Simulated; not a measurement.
# Si4S4Hf4, r2SCAN: a self-consistent calculation at fixed positions

Program: an electronic-structure code (development build), plane waves with its own PAW datasets. The cell is a known structure type with other elements put in, at an estimated volume, with no exact symmetry. It was generated, and needn't be a real material.

## Input

Lengths are in Å, energies in eV and positions fractional. Keys for the starting density, mixing and convergence are left out.

```yaml
crystal:
  lattice:
    - [6.99971647, -0.04259961, -0.05023165]
    - [-0.02130031, 3.63240363, -0.0238423]
    - [3.44277783, -0.07548617, 7.95959011]
  atoms:
    - { symbol: Si, position: [0.998734, 0.992131, 0.005185] }
    - { symbol: Si, position: [0.500376, 0.006274, 0.999363] }
    - { symbol: Si, position: [0.251528, 0.500472, 0.003163] }
    - { symbol: Si, position: [0.753279, 0.486026, 0.996542] }
    - { symbol: S, position: [0.191467, 0.510493, 0.615679] }
    - { symbol: S, position: [0.697116, 0.495078, 0.616689] }
    - { symbol: S, position: [0.054363, 0.010054, 0.389398] }
    - { symbol: S, position: [0.553265, 0.009804, 0.37628] }
    - { symbol: Hf, position: [0.362328, 0.501536, 0.274135] }
    - { symbol: Hf, position: [0.859092, 0.48881, 0.27132] }
    - { symbol: Hf, position: [0.379221, 0.988512, 0.732004] }
    - { symbol: Hf, position: [0.88275, 0.996804, 0.73666] }
kpoints:
  mp_grid: { grid: [3, 5, 3], shift: [0.5, 0.0, 0.5] }
magnetization:
  spin_polarized: false
scf:
  occupations: { method: fermi_dirac }
  lower_state_search: "off"
hamiltonian:
  pseudopotentials: { kind: paw }
  xc: r2scan
basis:
  ecutwfc: 500
```

## Result

- Free energy: -69126.6175 eV per cell, -5760.5515 eV per atom (its zero depends on the PAW datasets)
- Energy extrapolated to zero smearing: -69126.5928 eV per cell
- Valence electrons: 144
- k-points at the start of the run: 23
- Spin: not polarised

Electrons near each atom are the smooth valence density's integral over a sphere (radii in Å: Si 1.40, S 1.32, Hf 1.40). The spheres may overlap, only waves up to 11 Å⁻¹ are summed, and the values aren't ionic charges.

| Atom | Electrons |
|---|---|
| Si 1 | 3.65 |
| Si 2 | 3.65 |
| Si 3 | 3.64 |
| Si 4 | 3.67 |
| S 5 | 5.53 |
| S 6 | 5.50 |
| S 7 | 5.50 |
| S 8 | 5.54 |
| Hf 9 | 24.00 |
| Hf 10 | 23.97 |
| Hf 11 | 23.95 |
| Hf 12 | 24.01 |

Long-wave Fourier components of the smooth valence density, as the integral over the cell of the density times exp(-iG·r), in electrons:

| h k l | d, Å | Re | Im |
|---|---|---|---|
| 0 0 1 | 7.984 | -14.0 | 0.12 |
| 1 0 0 | 6.444 | 0.19 | -0.01 |
| 1 0 1 | 6.376 | 0.98 | 1.91 |
| 1 0 -1 | 4.266 | -0.10 | -0.11 |
| 1 0 2 | 4.207 | -0.15 | -0.56 |
| 0 0 2 | 3.992 | -69.1 | 3.38 |
| 0 1 0 | 3.632 | 0.00 | 0.17 |
| 0 1 -1 | 3.323 | 4.83 | -65.0 |
| 0 1 1 | 3.289 | -1.49 | 64.8 |
| 2 0 0 | 3.222 | -3.68 | 64.5 |
| 2 0 2 | 3.188 | 0.40 | -63.4 |
| 1 -1 1 | 3.178 | 0.74 | 0.42 |
| 1 -1 0 | 3.172 | -1.65 | 0.89 |
| 1 1 0 | 3.156 | 2.66 | -1.87 |

This state isn't known to be the ground state.
